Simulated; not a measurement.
# PClBa2, r2SCAN: a self-consistent calculation at fixed positions

Program: an electronic-structure code (development build), plane waves with its own PAW datasets. The cell matches entry 1541841 of the Crystallography Open Database, at 0.982 times its volume per atom.

## Input

Lengths are in Å, energies in eV and positions fractional. Keys for the starting density, mixing and convergence are left out.

```yaml
crystal:
  lattice:
    - [2.301584, 3.986457, 0.0]
    - [-2.301584, 3.986457, 0.0]
    - [-2.301584, 1.328816, 7.524505]
  atoms:
    - { symbol: P, position: [0.5, 0.0, 0.5] }
    - { symbol: Cl, position: [0.0, 0.0, 0.0] }
    - { symbol: Ba, position: [0.245, 0.51, 0.735] }
    - { symbol: Ba, position: [0.755, 0.49, 0.265] }
kpoints:
  mp_grid: { grid: [5, 5, 3], shift: [0.0, 0.0, 0.0] }
magnetization:
  spin_polarized: false
scf:
  occupations: { method: fermi_dirac }
  lower_state_search: "off"
hamiltonian:
  pseudopotentials: { kind: paw }
  xc: r2scan
basis:
  ecutwfc: 500
```

## Result

- Free energy: -13779.4246 eV per cell, -3444.8562 eV per atom (its zero depends on the PAW datasets)
- Energy extrapolated to zero smearing: -13779.4242 eV per cell
- Valence electrons: 32
- k-points at the start of the run: 24
- Spin: not polarised

Electrons near each atom are the smooth valence density's integral over a sphere (radii in Å: P 1.39, Cl 1.28, Ba 1.40). The spheres may overlap, only waves up to 11 Å⁻¹ are summed, and the values aren't ionic charges.

| Atom | Electrons |
|---|---|
| P 1 | 4.45 |
| Cl 2 | 6.24 |
| Ba 3 | 7.36 |
| Ba 4 | 7.36 |

Long-wave Fourier components of the smooth valence density, as its integral over the cell times exp(-iG·r), in electrons:

| h k l | d, Å | Re | Im |
|---|---|---|---|
| 0 0 1 | 7.524 | 0.10 | 0.00 |
| 1 1 0 | 3.926 | 2.08 | 0.00 |
| 0 1 1 | 3.926 | 2.08 | 0.00 |
| 1 0 0 | 3.926 | 2.08 | 0.00 |
| 0 0 2 | 3.762 | -2.11 | 0.00 |
| 0 1 0 | 3.759 | -2.18 | 0.00 |
| 1 1 1 | 3.759 | -2.18 | 0.00 |
| 1 0 -1 | 3.759 | -2.18 | 0.00 |
| 1 1 -1 | 3.256 | 14.0 | 0.00 |
| 0 1 2 | 3.256 | 14.0 | 0.00 |
| 1 0 1 | 3.256 | 14.0 | 0.00 |
| 1 1 2 | 2.988 | 2.74 | 0.00 |
| 0 1 -1 | 2.988 | 2.74 | 0.00 |
| 1 0 -2 | 2.988 | 2.74 | 0.00 |

This state isn't known to be the ground state.
